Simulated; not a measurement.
# OsMgBa2O6, LDA +U: a self-consistent calculation at fixed positions

Program: an electronic-structure code (development build), plane waves with its own PAW datasets. The cell is a known structure type with other elements put in, at an estimated volume. It was generated, and needn't be a real material.

## Input

Lengths are in Å, energies in eV and positions fractional. Keys for the starting density, mixing and convergence are left out.

```yaml
crystal:
  lattice:
    - [0.0, 4.05235448, 4.05235448]
    - [4.05235448, 0.0, 4.05235448]
    - [4.05235448, 4.05235448, 0.0]
  atoms:
    - { symbol: Os, position: [0.0, 0.0, 0.0], spin: 2.0 }
    - { symbol: Mg, position: [0.5, 0.5, 0.5] }
    - { symbol: Ba, position: [0.25, 0.25, 0.25] }
    - { symbol: Ba, position: [0.75, 0.75, 0.75] }
    - { symbol: O, position: [0.759108626, 0.240891374, 0.240891374] }
    - { symbol: O, position: [0.240891374, 0.759108626, 0.759108626] }
    - { symbol: O, position: [0.240891374, 0.759108626, 0.240891374] }
    - { symbol: O, position: [0.759108626, 0.240891374, 0.759108626] }
    - { symbol: O, position: [0.240891374, 0.240891374, 0.759108626] }
    - { symbol: O, position: [0.759108626, 0.759108626, 0.240891374] }
kpoints:
  mp_grid: { grid: [4, 4, 4], shift: [0.0, 0.0, 0.0] }
magnetization:
  spin_polarized: true
scf:
  occupations: { method: fermi_dirac }
hamiltonian:
  pseudopotentials: { kind: paw }
  xc: lda
  hubbard:
    projectors: all-electron-ortho-atomic
    sites: [{ species: Os, l: d, u_eff: 1.04 }]
basis:
  ecutwfc: 420
```

## Result

- Free energy: -27917.9925 eV per cell, -2791.7993 eV per atom (its zero depends on the PAW datasets)
- Energy extrapolated to zero smearing: -27917.9208 eV per cell
- Valence electrons: 82
- k-points at the start of the run: 8
- Spin: collinear
- Total spin moment of the cell: about 1.8 μB

Electrons near each atom are the smooth valence density's integral over a sphere (radii in Å: Os 1.40, Mg 1.40, Ba 1.40, O 0.95). The spheres may overlap, only waves up to 11 Å⁻¹ are summed, and the values aren't ionic charges. The spin moments are the program's own, from other spheres that don't overlap.

| Atom | Electrons | Spin moment, μB |
|---|---|---|
| Os 1 | 15.60 | 0.75 |
| Mg 2 | 9.57 | 0.00 |
| Ba 3 | 7.41 | 0.01 |
| Ba 4 | 7.41 | 0.01 |
| O 5 | 5.67 | 0.08 |
| O 6 | 5.67 | 0.08 |
| O 7 | 5.67 | 0.08 |
| O 8 | 5.67 | 0.08 |
| O 9 | 5.67 | 0.08 |
| O 10 | 5.67 | 0.08 |

Eigenvalues of the Hubbard occupation matrices (spin up; spin down):

- Os 1 5d: 0.47 0.47 0.83 0.83 0.83; 0.45 0.45 0.48 0.48 0.48

Long-wave Fourier components of the smooth valence density, as its integral over the cell times exp(-iG·r), in electrons:

| h k l | d, Å | Re | Im |
|---|---|---|---|
| 0 0 1 | 4.679 | 5.63 | 0.00 |
| 0 1 0 | 4.679 | 5.63 | 0.00 |
| 1 0 0 | 4.679 | 5.63 | 0.00 |
| 1 1 1 | 4.679 | 5.63 | 0.00 |
| 0 1 1 | 4.052 | 18.9 | 0.00 |
| 1 0 1 | 4.052 | 18.9 | 0.00 |
| 1 1 0 | 4.052 | 18.9 | 0.00 |
| 0 1 -1 | 2.865 | 13.0 | 0.00 |
| 1 0 -1 | 2.865 | 13.0 | 0.00 |
| 1 1 2 | 2.865 | 13.0 | 0.00 |
| 1 2 1 | 2.865 | 13.0 | 0.00 |
| 1 -1 0 | 2.865 | 13.0 | 0.00 |
| 2 1 1 | 2.865 | 13.0 | 0.00 |
| 0 1 2 | 2.444 | 0.09 | 0.00 |

This state isn't known to be the ground state.
